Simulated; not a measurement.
# Sc, r2SCAN: a self-consistent calculation at fixed positions

Program: an electronic-structure code (development build), plane waves with its own PAW datasets. The system is an isolated atom, molecule or cluster in a periodic box.

## Input

Lengths are in Å, energies in eV and positions fractional. Keys for the starting density, mixing and convergence are left out.

```yaml
crystal:
  lattice:
    - [8.049576, 0.0, 0.0]
    - [0.0, 8.047022, 0.0]
    - [0.0, 0.0, 8.286277]
  atoms:
    - { symbol: Sc, position: [0.5, 0.5, 0.5], spin: 1.0 }
kpoints:
  mp_grid: { grid: [1, 1, 1], shift: [0.0, 0.0, 0.0] }
magnetization:
  spin_polarized: true
scf:
  occupations: { method: fermi_dirac }
hamiltonian:
  pseudopotentials: { kind: paw }
  xc: r2scan
basis:
  ecutwfc: 500
```

## Result

- Free energy: -2136.7624 eV per cell, -2136.7624 eV per atom (its zero depends on the PAW datasets)
- Energy extrapolated to zero smearing: -2136.7607 eV per cell
- Valence electrons: 11
- k-points at the start of the run: 1
- Spin: collinear
- Total spin moment of the cell: about 1.0 μB

Electrons near each atom are the smooth valence density's integral over a sphere (radii in Å: Sc 1.40). The spheres may overlap, only waves up to 11 Å⁻¹ are summed, and the values aren't ionic charges. The spin moments are the program's own, from other spheres that don't overlap.

| Atom | Electrons | Spin moment, μB |
|---|---|---|
| Sc 1 | 9.25 | 1.01 |

Long-wave Fourier components of the smooth valence density, as its integral over the cell times exp(-iG·r), in electrons:

| h k l | d, Å | Re | Im |
|---|---|---|---|
| 0 0 1 | 8.286 | -9.84 | 0.00 |
| 1 0 0 | 8.050 | -9.78 | 0.00 |
| 0 1 0 | 8.047 | -9.78 | 0.00 |
| 1 0 1 | 5.774 | 8.92 | 0.00 |
| 1 0 -1 | 5.774 | 8.92 | 0.00 |
| 0 1 1 | 5.773 | 8.94 | 0.00 |
| 0 1 -1 | 5.773 | 8.94 | 0.00 |
| 1 1 0 | 5.691 | 8.89 | 0.00 |
| 1 -1 0 | 5.691 | 8.89 | 0.00 |
| 1 1 1 | 4.691 | -8.22 | 0.00 |
| 1 1 -1 | 4.691 | -8.22 | 0.00 |
| 1 -1 1 | 4.691 | -8.22 | 0.00 |
| 1 -1 -1 | 4.691 | -8.22 | 0.00 |
| 0 0 2 | 4.143 | 7.80 | 0.00 |

This state isn't known to be the ground state.
